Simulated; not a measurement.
# Yb2S6La2, r2SCAN: a self-consistent calculation at fixed positions

Program: an electronic-structure code (development build), plane waves with its own PAW datasets. The cell matches entry 1532896 of the Crystallography Open Database, at 0.999 times its volume per atom.

## Input

Lengths are in Å, energies in eV and positions fractional. Keys for the starting density, mixing and convergence are left out.

```yaml
crystal:
  lattice:
    - [3.92198, 0.0, 0.0]
    - [1.96099, -6.31307, 0.0]
    - [0.0, 0.0, -9.509587]
  atoms:
    - { symbol: Yb, position: [0.0, 0.0, 0.0] }
    - { symbol: Yb, position: [0.0, 0.0, 0.5] }
    - { symbol: S, position: [0.3585, 0.283, 0.9389] }
    - { symbol: S, position: [0.6415, 0.717, 0.4389] }
    - { symbol: S, position: [0.6415, 0.717, 0.0611] }
    - { symbol: S, position: [0.3585, 0.283, 0.5611] }
    - { symbol: S, position: [0.0835, 0.833, 0.75] }
    - { symbol: S, position: [0.9165, 0.167, 0.25] }
    - { symbol: La, position: [0.74651, 0.50698, 0.75] }
    - { symbol: La, position: [0.25349, 0.49302, 0.25] }
kpoints:
  mp_grid: { grid: [5, 3, 2], shift: [0.5, 0.5, 0.0] }
magnetization:
  spin_polarized: false
scf:
  occupations: { method: fermi_dirac }
  lower_state_search: standard
hamiltonian:
  pseudopotentials: { kind: paw }
  xc: r2scan
basis:
  ecutwfc: 500
```

## Result

- Free energy: -45598.5499 eV per cell, -4559.8550 eV per atom (its zero depends on the PAW datasets)
- Energy extrapolated to zero smearing: -45598.3417 eV per cell
- Valence electrons: 106
- k-points at the start of the run: 16
- Spin: not polarised

Electrons near each atom are the smooth valence density's integral over a sphere (radii in Å: Yb 1.40, S 1.32, La 1.40). The spheres may overlap, only waves up to 11 Å⁻¹ are summed, and the values aren't ionic charges.

| Atom | Electrons |
|---|---|
| Yb 1 | 22.06 |
| Yb 2 | 22.06 |
| S 3 | 5.39 |
| S 4 | 5.39 |
| S 5 | 5.39 |
| S 6 | 5.39 |
| S 7 | 5.48 |
| S 8 | 5.48 |
| La 9 | 8.12 |
| La 10 | 8.12 |

Long-wave Fourier components of the smooth valence density, as its integral over the cell times exp(-iG·r), in electrons:

| h k l | d, Å | Re | Im |
|---|---|---|---|
| 0 1 0 | 6.313 | 27.3 | 0.00 |
| 0 1 1 | 5.260 | -1.97 | 0.00 |
| 0 1 -1 | 5.260 | 1.97 | 0.00 |
| 0 0 2 | 4.755 | 30.1 | 0.00 |
| 0 1 2 | 3.798 | 42.0 | 0.00 |
| 0 1 -2 | 3.798 | 42.0 | 0.00 |
| 1 0 0 | 3.745 | 33.4 | 0.00 |
| 1 1 0 | 3.745 | 33.4 | 0.00 |
| 1 0 1 | 3.485 | -2.58 | 0.00 |
| 1 0 -1 | 3.485 | 2.58 | 0.00 |
| 1 1 1 | 3.485 | 2.58 | 0.00 |
| 1 1 -1 | 3.485 | -2.58 | 0.00 |
| 0 2 0 | 3.156 | 28.7 | 0.00 |
| 0 2 1 | 2.996 | -5.55 | 0.00 |

This state isn't known to be the ground state.
